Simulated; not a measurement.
# Br6Au2Rb2, r2SCAN: a self-consistent calculation at fixed positions

Program: an electronic-structure code (development build), plane waves with its own PAW datasets. The cell matches entry 1510367 of the Crystallography Open Database, at 1.008 times its volume per atom.

## Input

Lengths are in Å, energies in eV and positions fractional. Keys for the starting density, mixing and convergence are left out.

```yaml
crystal:
  lattice:
    - [0.0, 7.261378, 0.0]
    - [3.175517, -3.630689, 5.511439]
    - [5.366101, 3.630689, -5.511439]
  atoms:
    - { symbol: Br, position: [0.2923, 0.2137, 0.6291] }
    - { symbol: Br, position: [0.7077, 0.7863, 0.3709] }
    - { symbol: Au, position: [0.0, 0.0, 0.0] }
    - { symbol: Rb, position: [0.7662, 0.278, 0.7456] }
    - { symbol: Rb, position: [0.2338, 0.722, 0.2544] }
    - { symbol: Au, position: [0.5, 0.5, 0.5] }
    - { symbol: Br, position: [0.2797, 0.2502, 0.1638] }
    - { symbol: Br, position: [0.1933, 0.7498, 0.8362] }
    - { symbol: Br, position: [0.7203, 0.7498, 0.8362] }
    - { symbol: Br, position: [0.8067, 0.2502, 0.1638] }
kpoints:
  mp_grid: { grid: [3, 3, 3], shift: [0.0, 0.0, 0.5] }
magnetization:
  spin_polarized: false
scf:
  occupations: { method: fermi_dirac }
  lower_state_search: "off"
hamiltonian:
  pseudopotentials: { kind: paw }
  xc: r2scan
basis:
  ecutwfc: 500
```

## Result

- Free energy: -49649.6803 eV per cell, -4964.9680 eV per atom (its zero depends on the PAW datasets)
- Energy extrapolated to zero smearing: -49649.6794 eV per cell
- Valence electrons: 98
- k-points at the start of the run: 10
- Spin: not polarised

Electrons near each atom are the smooth valence density's integral over a sphere (radii in Å: Br 1.40, Au 1.40, Rb 1.40). The spheres may overlap, only waves up to 11 Å⁻¹ are summed, and the values aren't ionic charges.

| Atom | Electrons |
|---|---|
| Br 1 | 6.25 |
| Br 2 | 6.25 |
| Au 3 | 17.94 |
| Rb 4 | 7.44 |
| Rb 5 | 7.44 |
| Au 6 | 18.02 |
| Br 7 | 6.12 |
| Br 8 | 6.12 |
| Br 9 | 6.12 |
| Br 10 | 6.12 |

Long-wave Fourier components of the smooth valence density, as its integral over the cell times exp(-iG·r), in electrons:

| h k l | d, Å | Re | Im |
|---|---|---|---|
| 0 0 1 | 7.401 | 3.66 | 0.00 |
| 1 -1 1 | 6.064 | 0.17 | 0.00 |
| 1 0 0 | 6.064 | 0.17 | 0.00 |
| 0 1 -1 | 5.511 | 28.2 | 0.00 |
| 1 0 1 | 5.487 | 28.9 | 0.00 |
| 1 -1 0 | 5.487 | 28.9 | 0.00 |
| 0 1 1 | 4.189 | 30.0 | 0.00 |
| 1 0 -1 | 4.163 | 36.9 | 0.00 |
| 1 -1 2 | 4.163 | 36.9 | 0.00 |
| 0 0 2 | 3.700 | 9.10 | 0.00 |
| 1 -2 1 | 3.662 | 28.6 | 0.00 |
| 1 1 0 | 3.662 | 28.6 | 0.00 |
| 0 1 -2 | 3.636 | 23.1 | 0.00 |
| 1 0 2 | 3.634 | -8.91 | 0.00 |

This state isn't known to be the ground state.
